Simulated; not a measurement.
# Cu5Zr, r2SCAN: a self-consistent calculation at fixed positions

Program: an electronic-structure code (development build), plane waves with its own PAW datasets. The cell is a crystal's, with a point defect. It was generated, and needn't be a real material.

## Input

Lengths are in Å, energies in eV and positions fractional. Keys for the starting density, mixing and convergence are left out.

```yaml
crystal:
  lattice:
    - [-0.030033, 3.483242, 3.388639]
    - [3.362634, 0.033136, 3.32547]
    - [3.384871, 3.44231, 0.0109]
  atoms:
    - { symbol: Cu, position: [0.234652, 0.26539, 0.250477] }
    - { symbol: Zr, position: [0.671293, 0.601114, 0.614494] }
    - { symbol: Cu, position: [0.11616, 0.667316, 0.60665] }
    - { symbol: Cu, position: [0.617218, 0.577626, 0.173548] }
    - { symbol: Cu, position: [0.627979, 0.12223, 0.64405] }
    - { symbol: Cu, position: [0.007998, 0.030686, 0.960956] }
kpoints:
  mp_grid: { grid: [5, 5, 5], shift: [0.0, 0.0, 0.0] }
magnetization:
  spin_polarized: false
scf:
  occupations: { method: fermi_dirac, width: 0.0101 }
  lower_state_search: "off"
hamiltonian:
  pseudopotentials: { kind: paw }
  xc: r2scan
basis:
  ecutwfc: 500
```

## Result

- Free energy: -37347.6940 eV per cell, -6224.6157 eV per atom (its zero depends on the PAW datasets)
- Energy extrapolated to zero smearing: -37347.6928 eV per cell
- Valence electrons: 107
- k-points at the start of the run: 63
- Spin: not polarised

Electrons near each atom are the smooth valence density's integral over a sphere (radii in Å: Cu 1.40, Zr 1.40). The spheres may overlap, only waves up to 11 Å⁻¹ are summed, and the values aren't ionic charges.

| Atom | Electrons |
|---|---|
| Cu 1 | 18.57 |
| Zr 2 | 10.61 |
| Cu 3 | 19.14 |
| Cu 4 | 19.19 |
| Cu 5 | 19.25 |
| Cu 6 | 18.55 |

Long-wave Fourier components of the smooth valence density, as its integral over the cell times exp(-iG·r), in electrons:

| h k l | d, Å | Re | Im |
|---|---|---|---|
| 1 0 0 | 3.972 | 2.91 | 1.65 |
| 1 1 1 | 3.925 | -14.1 | -10.9 |
| 0 0 1 | 3.909 | -5.32 | 1.24 |
| 0 1 0 | 3.874 | -2.55 | -4.26 |
| 1 0 1 | 3.446 | -2.62 | 9.75 |
| 0 1 1 | 3.389 | 0.90 | 11.2 |
| 1 1 0 | 3.351 | 7.03 | 5.57 |
| 2 1 1 | 2.429 | 34.7 | 1.99 |
| 1 -1 0 | 2.418 | 16.9 | -4.35 |
| 1 1 2 | 2.413 | 34.2 | 3.74 |
| 1 0 -1 | 2.401 | 17.2 | -6.46 |
| 0 1 -1 | 2.376 | 17.4 | -20.1 |
| 1 2 1 | 2.364 | 32.4 | -2.99 |
| 2 0 1 | 2.086 | 18.6 | 24.6 |

This state isn't known to be the ground state.
